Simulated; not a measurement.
# Si4O8, r2SCAN: a self-consistent calculation at fixed positions

Program: an electronic-structure code (development build), plane waves with its own PAW datasets. The cell matches entry 9014486 of the Crystallography Open Database, at 1.015 times its volume per atom.

## Input

Lengths are in Å, energies in eV and positions fractional. Keys for the starting density, mixing and convergence are left out.

```yaml
crystal:
  lattice:
    - [4.70590043, 0.0, 0.0]
    - [0.0, 4.70590043, 0.0]
    - [0.0, 0.0, 6.34321606]
  atoms:
    - { symbol: Si, position: [0.3316, 0.3316, 0.0] }
    - { symbol: Si, position: [0.1684, 0.8316, 0.25] }
    - { symbol: Si, position: [0.6684, 0.6684, 0.5] }
    - { symbol: Si, position: [0.8316, 0.1684, 0.75] }
    - { symbol: O, position: [0.2297, 0.1648, 0.2119] }
    - { symbol: O, position: [0.3352, 0.7297, 0.4619] }
    - { symbol: O, position: [0.7703, 0.8352, 0.7119] }
    - { symbol: O, position: [0.6648, 0.2703, 0.9619] }
    - { symbol: O, position: [0.7297, 0.3352, 0.5381] }
    - { symbol: O, position: [0.8352, 0.7703, 0.2881] }
    - { symbol: O, position: [0.2703, 0.6648, 0.0381] }
    - { symbol: O, position: [0.1648, 0.2297, 0.7881] }
kpoints:
  mp_grid: { grid: [4, 4, 3], shift: [0.0, 0.0, 0.0] }
magnetization:
  spin_polarized: false
scf:
  occupations: { method: tetrahedron }
  lower_state_search: "off"
hamiltonian:
  pseudopotentials: { kind: paw }
  xc: r2scan
basis:
  ecutwfc: 500
```

## Result

- Free energy: -7119.8615 eV per cell, -593.3218 eV per atom (its zero depends on the PAW datasets)
- Valence electrons: 64
- k-points at the start of the run: 12
- Spin: not polarised

Electrons near each atom are the smooth valence density's integral over a sphere (radii in Å: Si 1.40, O 0.95). The spheres may overlap, only waves up to 11 Å⁻¹ are summed, and the values aren't ionic charges.

| Atom | Electrons |
|---|---|
| Si 1 | 7.30 |
| Si 2 | 7.30 |
| Si 3 | 7.30 |
| Si 4 | 7.30 |
| O 5 | 6.01 |
| O 6 | 6.01 |
| O 7 | 6.01 |
| O 8 | 6.01 |
| O 9 | 6.01 |
| O 10 | 6.01 |
| O 11 | 6.01 |
| O 12 | 6.01 |

Long-wave Fourier components of the smooth valence density, as its integral over the cell times exp(-iG·r), in electrons:

| h k l | d, Å | Re | Im |
|---|---|---|---|
| 0 1 1 | 3.779 | 8.30 | -8.30 |
| 0 1 -1 | 3.779 | -8.30 | -8.30 |
| 1 0 1 | 3.779 | -8.30 | -8.30 |
| 1 0 -1 | 3.779 | 8.30 | -8.30 |
| 1 1 0 | 3.328 | 3.44 | 0.00 |
| 1 -1 0 | 3.328 | 3.44 | 0.00 |
| 1 1 1 | 2.947 | 0.00 | 5.64 |
| 1 1 -1 | 2.947 | 0.00 | 5.64 |
| 1 -1 1 | 2.947 | -5.64 | 0.00 |
| 1 -1 -1 | 2.947 | 5.64 | 0.00 |
| 0 1 2 | 2.630 | -10.6 | 0.00 |
| 0 1 -2 | 2.630 | -10.6 | 0.00 |
| 1 0 2 | 2.630 | -10.6 | 0.00 |
| 1 0 -2 | 2.630 | -10.6 | 0.00 |

This state isn't known to be the ground state.
